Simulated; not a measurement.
# Ba3Tm4S9, a composed functional: a self-consistent calculation at fixed positions

Program: an electronic-structure code (development build), plane waves with its own PAW datasets. The cell is a known structure type with other elements put in, at an estimated volume. It was generated, and needn't be a real material.

## Input

Lengths are in Å, energies in eV and positions fractional. Keys for the starting density, mixing and convergence are left out.

```yaml
crystal:
  lattice:
    - [3.362378, 5.823805, 0.0]
    - [-3.362378, 5.823805, 0.0]
    - [0.0, -3.882537, 9.238344]
  atoms:
    - { symbol: Ba, position: [0.0, 0.0, 0.0] }
    - { symbol: Ba, position: [0.1628, 0.1628, 0.4884] }
    - { symbol: Ba, position: [0.5771, 0.5771, 0.7313] }
    - { symbol: Tm, position: [0.4251, 0.4251, 0.2753] }
    - { symbol: Tm, position: [0.8658, 0.8658, 0.5974] }
    - { symbol: Tm, position: [0.7382, 0.7382, 0.2146] }
    - { symbol: Tm, position: [0.3015, 0.3015, 0.9045] }
    - { symbol: S, position: [0.142, 0.019, 0.744] }
    - { symbol: S, position: [0.583, 0.142, 0.744] }
    - { symbol: S, position: [0.019, 0.583, 0.744] }
    - { symbol: S, position: [0.125, 0.573, 0.411] }
    - { symbol: S, position: [0.713, 0.125, 0.411] }
    - { symbol: S, position: [0.573, 0.713, 0.411] }
    - { symbol: S, position: [0.038, 0.435, 0.084] }
    - { symbol: S, position: [0.611, 0.038, 0.084] }
    - { symbol: S, position: [0.435, 0.611, 0.084] }
kpoints:
  mp_grid: { grid: [3, 3, 2], shift: [0.5, 0.5, 0.0] }
magnetization:
  spin_polarized: false
scf:
  occupations: { method: fermi_dirac }
  lower_state_search: standard
hamiltonian:
  pseudopotentials: { kind: paw }
  xc: { exchange: r2scan, correlation: pbesol }
basis:
  ecutwfc: 500
```

## Result

- Free energy: -77865.7396 eV per cell, -4866.6087 eV per atom (its zero depends on the PAW datasets)
- Energy extrapolated to zero smearing: -77865.1594 eV per cell
- Valence electrons: 176
- k-points at the start of the run: 10
- Spin: not polarised

Electrons near each atom are the smooth valence density's integral over a sphere (radii in Å: Ba 1.40, Tm 1.40, S 1.32). The spheres may overlap, only waves up to 11 Å⁻¹ are summed, and the values aren't ionic charges.

| Atom | Electrons |
|---|---|
| Ba 1 | 7.47 |
| Ba 2 | 7.43 |
| Ba 3 | 7.35 |
| Tm 4 | 21.22 |
| Tm 5 | 21.33 |
| Tm 6 | 21.23 |
| Tm 7 | 21.19 |
| S 8 | 5.64 |
| S 9 | 5.64 |
| S 10 | 5.64 |
| S 11 | 5.62 |
| S 12 | 5.62 |
| S 13 | 5.62 |
| S 14 | 5.64 |
| S 15 | 5.64 |
| S 16 | 5.64 |

Long-wave Fourier components of the smooth valence density, as its integral over the cell times exp(-iG·r), in electrons:

| h k l | d, Å | Re | Im |
|---|---|---|---|
| 0 0 1 | 9.238 | 0.16 | -10.5 |
| 0 1 0 | 5.699 | -9.84 | 5.76 |
| 1 0 0 | 5.699 | -9.84 | 5.75 |
| 1 1 -1 | 5.699 | -9.84 | -5.75 |
| 0 1 -1 | 5.369 | -23.7 | -42.5 |
| 1 0 -1 | 5.369 | -23.7 | -42.5 |
| 1 1 0 | 5.369 | -23.7 | 42.5 |
| 0 0 2 | 4.619 | -16.4 | -3.56 |
| 0 1 1 | 4.458 | 1.60 | 3.70 |
| 1 0 1 | 4.458 | 1.60 | 3.70 |
| 1 1 -2 | 4.458 | 1.60 | -3.70 |
| 0 1 -2 | 4.015 | -11.7 | 4.82 |
| 1 0 -2 | 4.015 | -11.7 | 4.82 |
| 1 1 1 | 4.015 | -11.7 | -4.82 |

This state isn't known to be the ground state.
